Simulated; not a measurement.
# C2N2Br2H10, PBE: a self-consistent calculation at fixed positions

Program: an electronic-structure code (development build), plane waves with its own PAW datasets. The cell is strained, with displaced atoms. It was generated, and needn't be a real material.

## Input

Lengths are in Å, energies in eV and positions fractional. Keys for the starting density, mixing and convergence are left out.

```yaml
crystal:
  lattice:
    - [0.00092, 4.709701, 0.000624]
    - [7.486647, -2.353388, 0.004621]
    - [0.931627, -0.000436, -4.652349]
  atoms:
    - { symbol: C, position: [0.478941, 0.946893, 0.635108] }
    - { symbol: C, position: [0.504449, 0.048956, 0.338275] }
    - { symbol: "N", position: [0.393885, 0.743746, 0.659195] }
    - { symbol: "N", position: [0.629493, 0.238207, 0.363243] }
    - { symbol: Br, position: [0.145234, 0.302087, 0.84498] }
    - { symbol: Br, position: [0.838904, 0.707071, 0.160852] }
    - { symbol: H, position: [0.672538, 0.959677, 0.778318] }
    - { symbol: H, position: [0.686429, 0.027295, 0.258531] }
    - { symbol: H, position: [0.357832, 0.040148, 0.246285] }
    - { symbol: H, position: [0.303504, 0.953118, 0.758188] }
    - { symbol: H, position: [0.353232, 0.679367, 0.828838] }
    - { symbol: H, position: [0.658834, 0.323944, 0.185761] }
    - { symbol: H, position: [0.537752, 0.708983, 0.541199] }
    - { symbol: H, position: [0.818255, 0.292575, 0.480424] }
    - { symbol: H, position: [0.488089, 0.279402, 0.453693] }
    - { symbol: H, position: [0.175969, 0.715418, 0.522646] }
kpoints:
  mp_grid: { grid: [4, 3, 4], shift: [0.5, 0.0, 0.0] }
magnetization:
  spin_polarized: false
scf:
  occupations: { method: fermi_dirac }
  lower_state_search: "off"
hamiltonian:
  pseudopotentials: { kind: paw }
  xc: pbe
basis:
  ecutwfc: 420
```

## Result

- Free energy: -6995.6525 eV per cell, -437.2283 eV per atom (its zero depends on the PAW datasets)
- Energy extrapolated to zero smearing: -6995.6525 eV per cell
- Valence electrons: 42
- k-points at the start of the run: 24
- Spin: not polarised

Electrons near each atom are the smooth valence density's integral over a sphere (radii in Å: C 1.06, N 1.02, Br 1.40, H 0.66). The spheres may overlap, only waves up to 11 Å⁻¹ are summed, and the values aren't ionic charges.

| Atom | Electrons |
|---|---|
| C 1 | 4.80 |
| C 2 | 5.24 |
| N 3 | 5.70 |
| N 4 | 5.81 |
| Br 5 | 6.10 |
| Br 6 | 6.10 |
| H 7 | 0.83 |
| H 8 | 0.99 |
| H 9 | 1.33 |
| H 10 | 0.97 |
| H 11 | 1.32 |
| H 12 | 1.08 |
| H 13 | 0.97 |
| H 14 | 0.85 |
| H 15 | 1.09 |
| H 16 | 0.68 |

Long-wave Fourier components of the smooth valence density, as its integral over the cell times exp(-iG·r), in electrons:

| h k l | d, Å | Re | Im |
|---|---|---|---|
| 0 1 0 | 7.342 | 5.33 | 0.29 |
| 0 0 1 | 4.653 | -5.35 | -0.06 |
| 1 0 0 | 4.485 | -9.85 | 0.58 |
| 1 -1 0 | 4.484 | -8.76 | 0.97 |
| 0 1 1 | 4.332 | -7.50 | -0.63 |
| 0 2 0 | 3.671 | -10.1 | -0.26 |
| 0 1 -1 | 3.623 | -0.52 | 1.07 |
| 1 1 0 | 3.395 | -5.79 | -0.52 |
| 1 -2 0 | 3.393 | -4.84 | -1.91 |
| 1 -1 -1 | 3.330 | 19.9 | 0.09 |
| 1 0 1 | 3.330 | 18.8 | -0.25 |
| 0 2 1 | 3.203 | -5.01 | 0.08 |
| 1 0 -1 | 3.137 | -1.28 | -0.53 |
| 1 -1 1 | 3.136 | -2.25 | 0.69 |

This state isn't known to be the ground state.
